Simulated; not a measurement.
# HCl5Cs2, PBEsol: a self-consistent calculation at fixed positions

Program: an electronic-structure code (development build), plane waves with its own PAW datasets. The cell is a crystal's, with a point defect. It was generated, and needn't be a real material.

## Input

Lengths are in Å, energies in eV and positions fractional. Keys for the starting density, mixing and convergence are left out.

```yaml
crystal:
  lattice:
    - [-0.000139, 5.13613, 5.136625]
    - [5.145455, -0.003296, 5.139782]
    - [5.14598, 5.139813, -0.003822]
  atoms:
    - { symbol: H, position: [0.002588, 0.054851, 0.977476] }
    - { symbol: Cl, position: [0.754757, 0.256175, 0.22751] }
    - { symbol: Cl, position: [0.208065, 0.773466, 0.773297] }
    - { symbol: Cl, position: [0.761561, 0.247142, 0.7622] }
    - { symbol: Cl, position: [0.234817, 0.221581, 0.778267] }
    - { symbol: Cl, position: [0.766604, 0.758968, 0.22931] }
    - { symbol: Cs, position: [0.241469, 0.248992, 0.255027] }
    - { symbol: Cs, position: [0.733903, 0.773952, 0.759221] }
kpoints:
  mp_grid: { grid: [3, 3, 3], shift: [0.0, 0.0, 0.0] }
magnetization:
  spin_polarized: false
scf:
  occupations: { method: fermi_dirac }
  lower_state_search: "off"
hamiltonian:
  pseudopotentials: { kind: paw }
  xc: pbesol
basis:
  ecutwfc: 420
```

## Result

- Free energy: -16496.5773 eV per cell, -2062.0722 eV per atom (its zero depends on the PAW datasets)
- Energy extrapolated to zero smearing: -16496.3952 eV per cell
- Valence electrons: 54
- k-points at the start of the run: 14
- Spin: not polarised

Electrons near each atom are the smooth valence density's integral over a sphere (radii in Å: H 0.66, Cl 1.28, Cs 1.40). The spheres may overlap, only waves up to 11 Å⁻¹ are summed, and the values aren't ionic charges.

| Atom | Electrons |
|---|---|
| H 1 | 0.33 |
| Cl 2 | 6.01 |
| Cl 3 | 6.00 |
| Cl 4 | 5.99 |
| Cl 5 | 6.03 |
| Cl 6 | 5.99 |
| Cs 7 | 6.68 |
| Cs 8 | 6.68 |

Long-wave Fourier components of the smooth valence density, as its integral over the cell times exp(-iG·r), in electrons:

| h k l | d, Å | Re | Im |
|---|---|---|---|
| 0 0 1 | 5.940 | 4.90 | 6.00 |
| 0 1 0 | 5.940 | 3.86 | -6.28 |
| 1 0 0 | 5.935 | 3.78 | 6.13 |
| 1 1 1 | 5.934 | 1.99 | 5.81 |
| 0 1 1 | 5.146 | -5.23 | 2.36 |
| 1 1 0 | 5.140 | -5.38 | -1.00 |
| 1 0 1 | 5.140 | 5.69 | 1.48 |
| 0 1 -1 | 3.637 | 4.69 | -2.43 |
| 1 0 -1 | 3.637 | -3.72 | -0.24 |
| 1 1 2 | 3.637 | 4.63 | 0.06 |
| 1 2 1 | 3.636 | -4.31 | -1.92 |
| 1 -1 0 | 3.636 | 4.65 | -0.55 |
| 2 1 1 | 3.632 | 4.54 | 2.00 |
| 0 1 2 | 3.103 | -0.80 | 3.91 |

This state isn't known to be the ground state.
